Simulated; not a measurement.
# Al2Cu2O4, r2SCAN: a self-consistent calculation at fixed positions

Program: an electronic-structure code (development build), plane waves with its own PAW datasets. The cell is a crystal's, with a point defect. It was generated, and needn't be a real material.

## Input

Lengths are in Å, energies in eV and positions fractional. Keys for the starting density, mixing and convergence are left out.

```yaml
crystal:
  lattice:
    - [2.884388, -0.008715, 0.018823]
    - [-1.449741, 2.418671, -0.077295]
    - [0.07527, -0.313449, 11.361968]
  atoms:
    - { symbol: Al, position: [0.324073, 0.705695, 0.24438] }
    - { symbol: Cu, position: [0.634373, 0.329545, 0.743194] }
    - { symbol: Cu, position: [0.974638, 0.995222, 0.992022] }
    - { symbol: Al, position: [0.001005, 0.035869, 0.496252] }
    - { symbol: O, position: [0.346421, 0.643911, 0.086558] }
    - { symbol: O, position: [0.689325, 0.308862, 0.575381] }
    - { symbol: O, position: [0.372422, 0.706497, 0.414775] }
    - { symbol: O, position: [0.654697, 0.353623, 0.920682] }
kpoints:
  mp_grid: { grid: [7, 7, 2], shift: [0.0, 0.0, 0.5] }
magnetization:
  spin_polarized: false
scf:
  occupations: { method: fermi_dirac }
  lower_state_search: "off"
hamiltonian:
  pseudopotentials: { kind: paw }
  xc: r2scan
basis:
  ecutwfc: 500
```

## Result

- Free energy: -16618.5822 eV per cell, -2077.3228 eV per atom (its zero depends on the PAW datasets)
- Energy extrapolated to zero smearing: -16618.5395 eV per cell
- Valence electrons: 68
- k-points at the start of the run: 49
- Spin: not polarised

Electrons near each atom are the smooth valence density's integral over a sphere (radii in Å: Al 1.40, Cu 1.40, O 0.95). The spheres may overlap, only waves up to 11 Å⁻¹ are summed, and the values aren't ionic charges.

| Atom | Electrons |
|---|---|
| Al 1 | 2.83 |
| Cu 2 | 18.62 |
| Cu 3 | 20.44 |
| Al 4 | 4.50 |
| O 5 | 5.83 |
| O 6 | 5.96 |
| O 7 | 5.97 |
| O 8 | 5.82 |

Long-wave Fourier components of the smooth valence density, as its integral over the cell times exp(-iG·r), in electrons:

| h k l | d, Å | Re | Im |
|---|---|---|---|
| 0 0 1 | 11.348 | 15.1 | 16.2 |
| 0 0 2 | 5.674 | 11.4 | 0.27 |
| 0 0 3 | 3.783 | 15.9 | -12.5 |
| 0 0 4 | 2.837 | 20.6 | 5.21 |
| 1 -1 0 | 2.482 | 1.33 | -9.83 |
| 1 0 0 | 2.469 | -4.30 | 12.7 |
| 1 -1 1 | 2.445 | 34.0 | -2.46 |
| 1 0 -1 | 2.422 | 28.9 | 7.99 |
| 0 1 0 | 2.412 | -0.26 | -10.9 |
| 1 -1 -1 | 2.404 | -3.52 | 5.55 |
| 1 0 1 | 2.404 | -3.06 | -6.23 |
| 0 1 -1 | 2.386 | -6.61 | 6.31 |
| 0 1 1 | 2.333 | 28.4 | -4.60 |
| 1 -1 2 | 2.307 | 12.9 | 15.5 |

This state isn't known to be the ground state.
